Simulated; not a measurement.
# SrCl3, HSE06: a self-consistent calculation at fixed positions

Program: an electronic-structure code (development build), plane waves with its own PAW datasets. The system is an isolated atom, molecule or cluster in a periodic box.

## Input

Lengths are in Å, energies in eV and positions fractional. Keys for the starting density, mixing and convergence are left out.

```yaml
crystal:
  lattice:
    - [17.010648, 0.0, 0.0]
    - [0.0, 17.010648, 0.0]
    - [0.0, 0.0, 17.010648]
  atoms:
    - { symbol: Sr, position: [0.5, 0.5, 0.5] }
    - { symbol: Cl, position: [0.654482539, 0.5, 0.563464024] }
    - { symbol: Cl, position: [0.422758731, 0.633785803, 0.563464024] }
    - { symbol: Cl, position: [0.422758731, 0.366214197, 0.563464024] }
kpoints:
  mp_grid: { grid: [1, 1, 1], shift: [0, 0, 0] }
magnetization:
  spin_polarized: false
scf:
  occupations: { method: fermi_dirac }
hamiltonian:
  pseudopotentials: { kind: paw }
  xc: hse06
total_charge: 1
basis:
  ecutwfc: 420
```

## Result

- Free energy: -6781.6195 eV per cell, -1695.4049 eV per atom (its zero depends on the PAW datasets)
- Valence electrons: 30
- k-points at the start of the run: 1
- Spin: not polarised

Electrons near each atom are the smooth valence density's integral over a sphere (radii in Å: Sr 1.40, Cl 1.28). The spheres may overlap, only waves up to 11 Å⁻¹ are summed, and the values aren't ionic charges.

| Atom | Electrons |
|---|---|
| Sr 1 | 7.92 |
| Cl 2 | 5.95 |
| Cl 3 | 5.95 |
| Cl 4 | 5.95 |

Long-wave Fourier components of the smooth valence density, as its integral over the cell times exp(-iG·r), in electrons:

| h k l | d, Å | Re | Im |
|---|---|---|---|
| 0 0 1 | 17.011 | -27.7 | 8.09 |
| 0 1 0 | 17.011 | -24.8 | 0.00 |
| 1 0 0 | 17.011 | -24.8 | -0.74 |
| 0 1 1 | 12.028 | 23.0 | -6.19 |
| 0 1 -1 | 12.028 | 23.0 | 6.19 |
| 1 0 1 | 12.028 | 23.3 | -5.52 |
| 1 0 -1 | 12.028 | 22.7 | 6.86 |
| 1 1 0 | 12.028 | 20.3 | -1.36 |
| 1 -1 0 | 12.028 | 20.3 | -1.36 |
| 1 1 1 | 9.821 | -18.4 | 5.79 |
| 1 1 -1 | 9.821 | -19.4 | -3.33 |
| 1 -1 1 | 9.821 | -18.4 | 5.79 |
| 1 -1 -1 | 9.821 | -19.4 | -3.33 |
| 0 0 2 | 8.505 | 21.7 | -13.9 |

This state isn't known to be the ground state.
